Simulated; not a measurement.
# Zr5H22N3Br3, a composed functional: a self-consistent calculation at fixed positions

Program: an electronic-structure code (development build), plane waves with its own PAW datasets. The cell is a stack of two films. It was generated, and needn't be a real material.

## Input

Lengths are in Å, energies in eV and positions fractional. Keys for the starting density, mixing and convergence are left out.

```yaml
crystal:
  lattice:
    - [3.782463, 0.024057, 0.014775]
    - [-0.604839, -4.914765, -0.030366]
    - [0.078268, 0.114288, 19.754529]
  atoms:
    - { symbol: Zr, position: [0.602622, 0.019447, 0.042663] }
    - { symbol: Zr, position: [0.29694, 0.479003, 0.121373] }
    - { symbol: Zr, position: [0.026915, 0.947417, 0.202159] }
    - { symbol: Zr, position: [0.722342, 0.423274, 0.283145] }
    - { symbol: Zr, position: [0.419689, 0.876524, 0.363579] }
    - { symbol: H, position: [0.41289, 0.648467, 0.018993] }
    - { symbol: H, position: [0.136264, 0.107458, 0.100466] }
    - { symbol: H, position: [0.847806, 0.58941, 0.183127] }
    - { symbol: H, position: [0.559806, 0.042024, 0.264078] }
    - { symbol: H, position: [0.275624, 0.531546, 0.343675] }
    - { symbol: H, position: [0.779168, 0.384911, 0.060139] }
    - { symbol: H, position: [0.482451, 0.858197, 0.143364] }
    - { symbol: H, position: [0.202992, 0.319385, 0.221211] }
    - { symbol: H, position: [0.928821, 0.790501, 0.302688] }
    - { symbol: H, position: [0.628683, 0.251483, 0.382169] }
    - { symbol: "N", position: [0.632, 0.728594, 0.540719] }
    - { symbol: "N", position: [0.640723, 0.721346, 0.725477] }
    - { symbol: "N", position: [0.611969, 0.713187, 0.917414] }
    - { symbol: Br, position: [0.12018, 0.23029, 0.449592] }
    - { symbol: Br, position: [0.131553, 0.230114, 0.63335] }
    - { symbol: Br, position: [0.141354, 0.218994, 0.817573] }
    - { symbol: H, position: [0.778524, 0.85975, 0.567021] }
    - { symbol: H, position: [0.780135, 0.866916, 0.754461] }
    - { symbol: H, position: [0.763495, 0.865692, 0.93932] }
    - { symbol: H, position: [0.751436, 0.562227, 0.518534] }
    - { symbol: H, position: [0.781126, 0.589961, 0.701596] }
    - { symbol: H, position: [0.769604, 0.566957, 0.888858] }
    - { symbol: H, position: [0.468271, 0.878206, 0.513537] }
    - { symbol: H, position: [0.493932, 0.874912, 0.695105] }
    - { symbol: H, position: [0.474175, 0.880322, 0.88615] }
    - { symbol: H, position: [0.494124, 0.565894, 0.565395] }
    - { symbol: H, position: [0.483156, 0.583775, 0.756255] }
    - { symbol: H, position: [0.480023, 0.547188, 0.94337] }
kpoints:
  mp_grid: { grid: [5, 4, 1], shift: [0.5, 0.0, 0.5] }
magnetization:
  spin_polarized: false
scf:
  occupations: { method: fermi_dirac }
  lower_state_search: "off"
hamiltonian:
  pseudopotentials: { kind: paw }
  xc: { exchange: b88, correlation: pbe }
basis:
  ecutwfc: 420
```

## Result

- Free energy: -30885.1756 eV per cell, -935.9144 eV per atom (its zero depends on the PAW datasets)
- Energy extrapolated to zero smearing: -30885.0618 eV per cell
- Valence electrons: 118
- k-points at the start of the run: 11
- Spin: not polarised

Electrons near each atom are the smooth valence density's integral over a sphere (radii in Å: Zr 1.40, H 0.66, N 1.02, Br 1.40). The spheres may overlap, only waves up to 11 Å⁻¹ are summed, and the values aren't ionic charges.

| Atom | Electrons |
|---|---|
| Zr 1 | 10.03 |
| Zr 2 | 10.07 |
| Zr 3 | 10.14 |
| Zr 4 | 10.07 |
| Zr 5 | 10.05 |
| H 6 | 0.69 |
| H 7 | 0.70 |
| H 8 | 0.72 |
| H 9 | 0.69 |
| H 10 | 0.73 |
| H 11 | 0.68 |
| H 12 | 0.70 |
| H 13 | 0.71 |
| H 14 | 0.70 |
| H 15 | 0.68 |
| N 16 | 5.58 |
| N 17 | 5.57 |
| N 18 | 5.45 |
| Br 19 | 6.10 |
| Br 20 | 6.09 |
| Br 21 | 6.07 |
| H 22 | 1.08 |
| H 23 | 0.96 |
| H 24 | 1.03 |
| H 25 | 0.83 |
| H 26 | 0.96 |
| H 27 | 0.74 |
| H 28 | 0.70 |
| H 29 | 0.69 |
| H 30 | 0.64 |
| H 31 | 0.93 |
| H 32 | 0.90 |
| H 33 | 0.88 |

Long-wave Fourier components of the smooth valence density, as its integral over the cell times exp(-iG·r), in electrons:

| h k l | d, Å | Re | Im |
|---|---|---|---|
| 0 0 1 | 19.753 | 4.92 | -25.5 |
| 0 0 2 | 9.877 | -9.03 | -5.90 |
| 0 0 3 | 6.584 | 1.73 | -3.73 |
| 0 0 4 | 4.938 | -3.21 | -6.78 |
| 0 1 0 | 4.911 | 4.88 | 4.91 |
| 0 1 -1 | 4.778 | 2.38 | 2.56 |
| 0 1 1 | 4.753 | -0.35 | -1.06 |
| 0 1 -2 | 4.417 | 7.36 | -0.78 |
| 0 1 2 | 4.377 | 1.89 | 3.25 |
| 0 1 -3 | 3.958 | 7.82 | 6.79 |
| 0 0 5 | 3.951 | -4.59 | 2.34 |
| 0 1 3 | 3.915 | -0.71 | -2.16 |
| 1 0 0 | 3.751 | -12.3 | 2.61 |
| 1 0 1 | 3.690 | -6.59 | 0.59 |

This state isn't known to be the ground state.
